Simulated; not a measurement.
# K4Ge2As4, PBE: a self-consistent calculation at fixed positions

Program: an electronic-structure code (development build), plane waves with its own PAW datasets. The cell is strained, with displaced atoms. It was generated, and needn't be a real material.

## Input

Lengths are in Å, energies in eV and positions fractional. Keys for the starting density, mixing and convergence are left out.

```yaml
crystal:
  lattice:
    - [-0.04359, -0.011065, 6.46148]
    - [6.556182, -3.417678, 3.192436]
    - [6.619859, 3.455668, -3.280921]
  atoms:
    - { symbol: K, position: [0.391468, 0.983912, 0.737037] }
    - { symbol: K, position: [0.675947, 0.951148, 0.331109] }
    - { symbol: K, position: [0.176387, 0.721495, 0.005926] }
    - { symbol: K, position: [0.792145, 0.325527, 0.966485] }
    - { symbol: Ge, position: [0.223033, 0.496544, 0.490853] }
    - { symbol: Ge, position: [0.720094, 0.515892, 0.487051] }
    - { symbol: As, position: [0.326467, 0.787454, 0.450522] }
    - { symbol: As, position: [0.606089, 0.273362, 0.522303] }
    - { symbol: As, position: [0.163041, 0.40972, 0.801229] }
    - { symbol: As, position: [0.855006, 0.548571, 0.259508] }
kpoints:
  mp_grid: { grid: [4, 3, 3], shift: [0.5, 0.5, 0.0] }
magnetization:
  spin_polarized: false
scf:
  occupations: { method: fermi_dirac, width: 0.0926 }
  lower_state_search: "off"
hamiltonian:
  pseudopotentials: { kind: paw }
  xc: pbe
basis:
  ecutwfc: 420
```

## Result

- Free energy: -34168.1132 eV per cell, -3416.8113 eV per atom (its zero depends on the PAW datasets)
- Energy extrapolated to zero smearing: -34168.1124 eV per cell
- Valence electrons: 124
- k-points at the start of the run: 18
- Spin: not polarised

Electrons near each atom are the smooth valence density's integral over a sphere (radii in Å: K 1.40, Ge 1.40, As 1.40). The spheres may overlap, only waves up to 11 Å⁻¹ are summed, and the values aren't ionic charges.

| Atom | Electrons |
|---|---|
| K 1 | 7.84 |
| K 2 | 7.87 |
| K 3 | 7.84 |
| K 4 | 7.83 |
| Ge 5 | 13.41 |
| Ge 6 | 13.26 |
| As 7 | 14.07 |
| As 8 | 14.28 |
| As 9 | 14.04 |
| As 10 | 14.47 |

Long-wave Fourier components of the smooth valence density, as its integral over the cell times exp(-iG·r), in electrons:

| h k l | d, Å | Re | Im |
|---|---|---|---|
| 0 1 1 | 6.588 | 32.5 | -0.19 |
| 0 0 1 | 6.101 | -37.3 | -2.45 |
| 0 1 0 | 6.072 | -38.3 | 1.23 |
| 1 0 -1 | 5.832 | -0.03 | 0.08 |
| 1 1 0 | 5.770 | -3.51 | -1.95 |
| 1 1 -1 | 4.712 | -0.54 | 1.05 |
| 1 0 0 | 4.696 | -5.20 | -2.03 |
| 1 0 -2 | 3.858 | -19.5 | -4.55 |
| 1 -1 -1 | 3.834 | 15.8 | 4.24 |
| 1 1 1 | 3.813 | -13.0 | -2.32 |
| 1 2 0 | 3.808 | 21.9 | 2.34 |
| 0 1 2 | 3.709 | -19.5 | -5.24 |
| 0 2 1 | 3.689 | -25.7 | -5.65 |
| 1 -1 -2 | 3.655 | -0.35 | -1.15 |

This state isn't known to be the ground state.
